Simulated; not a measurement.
# Co4O8H4, PBE +U: a self-consistent calculation at fixed positions

Program: an electronic-structure code (development build), plane waves with its own PAW datasets. The cell is a known structure type with other elements put in, at an estimated volume. It was generated, and needn't be a real material.

## Input

Lengths are in Å, energies in eV and positions fractional. Keys for the starting density, mixing and convergence are left out.

```yaml
crystal:
  lattice:
    - [4.81654799, 0.0, 2.92887879]
    - [0.0, 4.2567656, 0.0]
    - [4.81654799, 0.0, -2.92887879]
  atoms:
    - { symbol: Co, position: [0.0, 0.256, 0.0], spin: 3.0 }
    - { symbol: Co, position: [0.5, 0.256, 0.5], spin: 3.0 }
    - { symbol: Co, position: [0.0, 0.744, 0.5], spin: 3.0 }
    - { symbol: Co, position: [0.5, 0.744, 0.0], spin: 3.0 }
    - { symbol: O, position: [0.182, 0.469, 0.182], spin: 0.0 }
    - { symbol: O, position: [0.682, 0.469, 0.682], spin: 0.0 }
    - { symbol: O, position: [0.182, 0.531, 0.682], spin: 0.0 }
    - { symbol: O, position: [0.682, 0.531, 0.182], spin: 0.0 }
    - { symbol: O, position: [0.3335, 0.003, 0.3335], spin: 0.0 }
    - { symbol: O, position: [0.8335, 0.003, 0.8335], spin: 0.0 }
    - { symbol: O, position: [0.3335, 0.997, 0.8335], spin: 0.0 }
    - { symbol: O, position: [0.8335, 0.997, 0.3335], spin: 0.0 }
    - { symbol: H, position: [0.26375, 0.211, 0.26375], spin: 0.0 }
    - { symbol: H, position: [0.76375, 0.211, 0.76375], spin: 0.0 }
    - { symbol: H, position: [0.26375, 0.789, 0.76375], spin: 0.0 }
    - { symbol: H, position: [0.76375, 0.789, 0.26375], spin: 0.0 }
kpoints:
  mp_grid: { grid: [4, 4, 4], shift: [0.5, 0.0, 0.5] }
magnetization:
  spin_polarized: true
scf:
  occupations: { method: gaussian, width: 0.0126 }
hamiltonian:
  pseudopotentials: { kind: paw }
  xc: pbe
  hubbard:
    projectors: atomic
    sites:
      - { species: Co, l: d, u_eff: 2.47 }
      - { species: O, l: p, u_eff: 6.34 }
basis:
  ecutwfc: 420
```

## Result

- Free energy: -25084.3996 eV per cell, -1567.7750 eV per atom (its zero depends on the PAW datasets)
- Energy extrapolated to zero smearing: -25084.3996 eV per cell
- Valence electrons: 120
- k-points at the start of the run: 32 (the crystal's symmetry wasn't imposed)
- Spin: collinear
- Total spin moment of the cell: about 0.0 μB

Electrons near each atom are the smooth valence density's integral over a sphere (radii in Å: Co 1.39, O 0.95, H 0.66). The spheres may overlap, only waves up to 11 Å⁻¹ are summed, and the values aren't ionic charges. The spin moments are the program's own, from other spheres that don't overlap.

| Atom | Electrons | Spin moment, μB |
|---|---|---|
| Co 1 | 17.11 | 0.00 |
| Co 2 | 17.11 | 0.00 |
| Co 3 | 17.11 | -0.04 |
| Co 4 | 17.11 | 0.04 |
| O 5 | 5.74 | 0.00 |
| O 6 | 5.74 | 0.00 |
| O 7 | 5.74 | 0.00 |
| O 8 | 5.74 | 0.00 |
| O 9 | 5.84 | 0.00 |
| O 10 | 5.84 | 0.00 |
| O 11 | 5.84 | 0.00 |
| O 12 | 5.84 | 0.00 |
| H 13 | 0.84 | 0.00 |
| H 14 | 0.84 | 0.00 |
| H 15 | 0.84 | 0.00 |
| H 16 | 0.84 | 0.00 |

Long-wave Fourier components of the smooth valence density, as the integral over the cell of the density times exp(-iG·r), in electrons:

| h k l | d, Å | Re | Im |
|---|---|---|---|
| 0 1 0 | 4.257 | -1.17 | 0.00 |
| 1 1 1 | 3.190 | -2.05 | -46.2 |
| 1 -1 1 | 3.190 | 2.05 | 46.2 |
| 0 0 2 | 2.502 | 25.1 | 2.08 |
| 2 0 0 | 2.502 | 25.1 | 2.08 |
| 1 1 -1 | 2.413 | 0.00 | -48.4 |
| 1 -1 -1 | 2.413 | 0.00 | 48.4 |
| 2 0 2 | 2.408 | 35.5 | 1.33 |
| 0 1 2 | 2.157 | 0.06 | 21.5 |
| 0 1 -2 | 2.157 | 0.06 | -21.5 |
| 2 1 0 | 2.157 | 0.06 | 21.5 |
| 2 -1 0 | 2.157 | 0.06 | 21.5 |
| 0 2 0 | 2.128 | -15.7 | 0.00 |
| 2 1 2 | 2.096 | -5.99 | -23.8 |

This state isn't known to be the ground state.
